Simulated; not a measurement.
# ThSb, PBE: a self-consistent calculation at fixed positions

Program: an electronic-structure code (development build), plane waves with its own PAW datasets. The cell is a known structure type with other elements put in, then strained and with its atoms displaced. It was generated, and needn't be a real material.

## Input

Lengths are in Å, energies in eV and positions fractional. Keys for the starting density, mixing and convergence are left out.

```yaml
crystal:
  lattice:
    - [0.016733, 3.118601, 3.158991]
    - [3.194576, -0.036227, 3.211951]
    - [3.214626, 3.191611, -0.056276]
  atoms:
    - { symbol: Th, position: [0.984923, 0.044698, 0.991603] }
    - { symbol: Sb, position: [0.523455, 0.508287, 0.492523] }
kpoints:
  mp_grid: { grid: [5, 5, 5], shift: [0.5, 0.5, 0.0] }
magnetization:
  spin_polarized: false
scf:
  occupations: { method: fermi_dirac, width: 0.0176 }
  lower_state_search: "off"
hamiltonian:
  pseudopotentials: { kind: paw }
  xc: pbe
basis:
  ecutwfc: 420
```

## Result

- Free energy: -19719.8466 eV per cell, -9859.9233 eV per atom (its zero depends on the PAW datasets)
- Energy extrapolated to zero smearing: -19719.8450 eV per cell
- Valence electrons: 27
- k-points at the start of the run: 63
- Spin: not polarised

Electrons near each atom are the smooth valence density's integral over a sphere (radii in Å: Th 1.40, Sb 1.40). The spheres may overlap, only waves up to 11 Å⁻¹ are summed, and the values aren't ionic charges.

| Atom | Electrons |
|---|---|
| Th 1 | 8.50 |
| Sb 2 | 13.34 |

Long-wave Fourier components of the smooth valence density, as its integral over the cell times exp(-iG·r), in electrons:

| h k l | d, Å | Re | Im |
|---|---|---|---|
| 0 0 1 | 3.746 | -5.01 | -0.20 |
| 0 1 0 | 3.714 | -5.22 | -0.98 |
| 1 1 1 | 3.659 | -4.96 | 0.87 |
| 1 0 0 | 3.633 | -4.95 | 2.03 |
| 1 1 0 | 3.212 | 13.4 | -2.66 |
| 0 1 1 | 3.196 | 13.5 | -1.01 |
| 1 0 1 | 3.172 | 13.4 | -0.31 |
| 0 1 -1 | 2.296 | 8.58 | -1.29 |
| 1 0 -1 | 2.267 | 8.43 | -1.23 |
| 1 2 1 | 2.265 | 8.25 | -2.09 |
| 1 1 2 | 2.264 | 8.48 | -0.85 |
| 1 -1 0 | 2.238 | 8.23 | -0.01 |
| 2 1 1 | 2.219 | 7.97 | -2.01 |
| 1 1 -1 | 1.955 | -4.50 | 1.14 |

This state isn't known to be the ground state.
